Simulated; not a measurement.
# CaS, a composed functional: a self-consistent calculation at fixed positions

Program: an electronic-structure code (development build), plane waves with its own PAW datasets. The cell is a known structure type with other elements put in, then strained and with its atoms displaced. It was generated, and needn't be a real material.

## Input

Lengths are in Å, energies in eV and positions fractional. Keys for the starting density, mixing and convergence are left out.

```yaml
crystal:
  lattice:
    - [1.0e-06, 2.907962, 2.902074]
    - [2.917645, -0.001613, 2.903688]
    - [2.910158, 2.902089, 0.005874]
  atoms:
    - { symbol: Ca, position: [0.00863, 0.023847, 0.008451] }
    - { symbol: S, position: [0.472692, 0.542915, 0.476068] }
kpoints:
  mp_grid: { grid: [5, 5, 5], shift: [0.5, 0.5, 0.5] }
magnetization:
  spin_polarized: false
scf:
  occupations: { method: fermi_dirac, width: 0.1316 }
  lower_state_search: "off"
hamiltonian:
  pseudopotentials: { kind: paw }
  xc:
    exchange: { pbe: { weight: 1.0, kappa: 0.679, mu: 0.2774 } }
    correlation: pbesol
basis:
  ecutwfc: 420
```

## Result

- Free energy: -2751.0709 eV per cell, -1375.5354 eV per atom (its zero depends on the PAW datasets)
- Energy extrapolated to zero smearing: -2751.0709 eV per cell
- Valence electrons: 16
- k-points at the start of the run: 63
- Spin: not polarised

Electrons near each atom are the smooth valence density's integral over a sphere (radii in Å: Ca 1.40, S 1.32). The spheres may overlap, only waves up to 11 Å⁻¹ are summed, and the values aren't ionic charges.

| Atom | Electrons |
|---|---|
| Ca 1 | 8.43 |
| S 2 | 5.38 |

Long-wave Fourier components of the smooth valence density, as its integral over the cell times exp(-iG·r), in electrons:

| h k l | d, Å | Re | Im |
|---|---|---|---|
| 0 1 0 | 3.360 | 2.92 | -0.04 |
| 1 1 1 | 3.358 | 2.68 | -1.75 |
| 1 0 0 | 3.358 | 2.92 | -0.90 |
| 0 0 1 | 3.349 | 2.91 | -0.82 |
| 0 1 1 | 2.914 | 7.93 | -1.41 |
| 1 0 1 | 2.906 | 7.86 | 0.24 |
| 1 1 0 | 2.900 | 7.89 | -1.35 |
| 1 -1 0 | 2.060 | 4.53 | 0.74 |
| 1 2 1 | 2.058 | 4.31 | -1.67 |
| 1 1 2 | 2.055 | 4.42 | -0.95 |
| 2 1 1 | 2.054 | 4.41 | -0.94 |
| 1 0 -1 | 2.053 | 4.61 | 0.02 |
| 0 1 -1 | 2.051 | 4.50 | -0.72 |
| 0 2 1 | 1.758 | 2.44 | -0.88 |

This state isn't known to be the ground state.
